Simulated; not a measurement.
# RbSiH4, r2SCAN: a self-consistent calculation at fixed positions

Program: an electronic-structure code (development build), plane waves with its own PAW datasets. The cell is disordered. It was generated, and needn't be a real material.

## Input

Lengths are in Å, energies in eV and positions fractional. Keys for the starting density, mixing and convergence are left out.

```yaml
crystal:
  lattice:
    - [4.407449, 0.213177, 0.732072]
    - [0.735022, 3.739591, 1.102029]
    - [0.92578, 0.291931, 4.230945]
  atoms:
    - { symbol: Rb, position: [0.954202, 0.806802, 0.889654] }
    - { symbol: Si, position: [0.451522, 0.380097, 0.448508] }
    - { symbol: H, position: [0.730523, 0.990021, 0.411632] }
    - { symbol: H, position: [0.531743, 0.777765, 0.56039] }
    - { symbol: H, position: [0.655639, 0.461251, 0.684584] }
    - { symbol: H, position: [0.034665, 0.442332, 0.50732] }
kpoints:
  mp_grid: { grid: [5, 5, 5], shift: [0.5, 0.0, 0.5] }
magnetization:
  spin_polarized: false
scf:
  occupations: { method: fermi_dirac }
  lower_state_search: "off"
hamiltonian:
  pseudopotentials: { kind: paw }
  xc: r2scan
basis:
  ecutwfc: 500
```

## Result

- Free energy: -3976.5161 eV per cell, -662.7527 eV per atom (its zero depends on the PAW datasets)
- Energy extrapolated to zero smearing: -3976.4922 eV per cell
- Valence electrons: 17
- k-points at the start of the run: 63
- Spin: not polarised

Electrons near each atom are the smooth valence density's integral over a sphere (radii in Å: Rb 1.40, Si 1.40, H 0.66). The spheres may overlap, only waves up to 11 Å⁻¹ are summed, and the values aren't ionic charges.

| Atom | Electrons |
|---|---|
| Rb 1 | 7.63 |
| Si 2 | 3.37 |
| H 3 | 0.65 |
| H 4 | 0.63 |
| H 5 | 0.63 |
| H 6 | 0.65 |

Long-wave Fourier components of the smooth valence density, as its integral over the cell times exp(-iG·r), in electrons:

| h k l | d, Å | Re | Im |
|---|---|---|---|
| 1 0 0 | 4.100 | 3.01 | 2.48 |
| 0 0 1 | 3.837 | 0.07 | 3.50 |
| 0 1 0 | 3.635 | 0.00 | 4.01 |
| 1 0 1 | 3.355 | 3.70 | 3.45 |
| 0 1 1 | 3.163 | -0.63 | 4.04 |
| 1 1 1 | 3.162 | -1.07 | 3.06 |
| 1 1 0 | 2.958 | 0.32 | 4.39 |
| 1 -1 0 | 2.532 | 2.04 | -1.82 |
| 1 0 -1 | 2.454 | 3.40 | -1.48 |
| 0 1 -1 | 2.311 | 2.74 | 1.88 |
| 1 -1 -1 | 2.138 | -0.35 | -3.33 |
| 2 1 1 | 2.137 | -1.68 | 1.42 |
| 1 1 2 | 2.125 | -4.02 | 0.57 |
| 2 0 1 | 2.091 | 0.57 | 2.90 |

This state isn't known to be the ground state.
